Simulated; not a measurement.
# Rh4Te8, LDA: a self-consistent calculation at fixed positions

Program: an electronic-structure code (development build), plane waves with its own PAW datasets. The cell is a slab in vacuum. It was generated, and needn't be a real material.

## Input

Lengths are in Å, energies in eV and positions fractional. Keys for the starting density, mixing and convergence are left out.

```yaml
crystal:
  lattice:
    - [6.577541, 0.0, 0.0]
    - [0.159706, -6.456292, 0.0]
    - [0.0, 0.0, 22.6605137]
  atoms:
    - { symbol: Rh, position: [0.001172, 0.001102, 0.37518397] }
    - { symbol: Rh, position: [0.492002, 0.99478, 0.51897675] }
    - { symbol: Rh, position: [0.991306, 0.497645, 0.52057352] }
    - { symbol: Rh, position: [0.492681, 0.496436, 0.37510182] }
    - { symbol: Te, position: [0.360671, 0.361913, 0.4795343] }
    - { symbol: Te, position: [0.858983, 0.632188, 0.41710483] }
    - { symbol: Te, position: [0.616683, 0.133199, 0.62489818] }
    - { symbol: Te, position: [0.137601, 0.854393, 0.56145652] }
    - { symbol: Te, position: [0.625041, 0.619956, 0.56389165] }
    - { symbol: Te, position: [0.126743, 0.347538, 0.62401361] }
    - { symbol: Te, position: [0.368085, 0.850462, 0.41914095] }
    - { symbol: Te, position: [0.855719, 0.139585, 0.48074159] }
kpoints:
  mp_grid: { grid: [3, 3, 1], shift: [0.0, 0.0, 0.0] }
magnetization:
  spin_polarized: false
scf:
  occupations: { method: methfessel_paxton, width: 0.0284 }
  lower_state_search: "off"
hamiltonian:
  pseudopotentials: { kind: paw }
  xc: lda
efield:
  axis: 3
  dipole_correction: true
basis:
  ecutwfc: 420
```

## Result

- Free energy: -79727.6232 eV per cell, -6643.9686 eV per atom (its zero depends on the PAW datasets)
- Energy extrapolated to zero smearing: -79727.6222 eV per cell
- Valence electrons: 196
- k-points at the start of the run: 5
- Spin: not polarised

Electrons near each atom are the smooth valence density's integral over a sphere (radii in Å: Rh 1.40, Te 1.40). The spheres may overlap, only waves up to 11 Å⁻¹ are summed, and the values aren't ionic charges.

| Atom | Electrons |
|---|---|
| Rh 1 | 15.95 |
| Rh 2 | 16.34 |
| Rh 3 | 16.34 |
| Rh 4 | 16.02 |
| Te 5 | 14.06 |
| Te 6 | 14.02 |
| Te 7 | 13.93 |
| Te 8 | 14.00 |
| Te 9 | 13.99 |
| Te 10 | 13.93 |
| Te 11 | 14.07 |
| Te 12 | 14.04 |

Long-wave Fourier components of the smooth valence density, as its integral over the cell times exp(-iG·r), in electrons:

| h k l | d, Å | Re | Im |
|---|---|---|---|
| 0 0 1 | 22.660 | -168 | -4.67 |
| 0 0 2 | 11.330 | 98.9 | 6.25 |
| 0 0 3 | 7.553 | -25.5 | -3.01 |
| 1 0 0 | 6.575 | -2.33 | -1.34 |
| 0 1 0 | 6.456 | -1.61 | -1.09 |
| 1 0 1 | 6.315 | 2.26 | 0.60 |
| 1 0 -1 | 6.315 | 1.67 | 1.55 |
| 0 1 1 | 6.209 | 16.5 | -0.33 |
| 0 1 -1 | 6.209 | -13.3 | -1.91 |
| 1 0 2 | 5.687 | -1.66 | 0.06 |
| 1 0 -2 | 5.687 | -0.50 | -0.93 |
| 0 0 4 | 5.665 | -19.7 | -4.45 |
| 0 1 2 | 5.609 | -20.5 | 3.95 |
| 0 1 -2 | 5.609 | 17.8 | 5.72 |

This state isn't known to be the ground state.
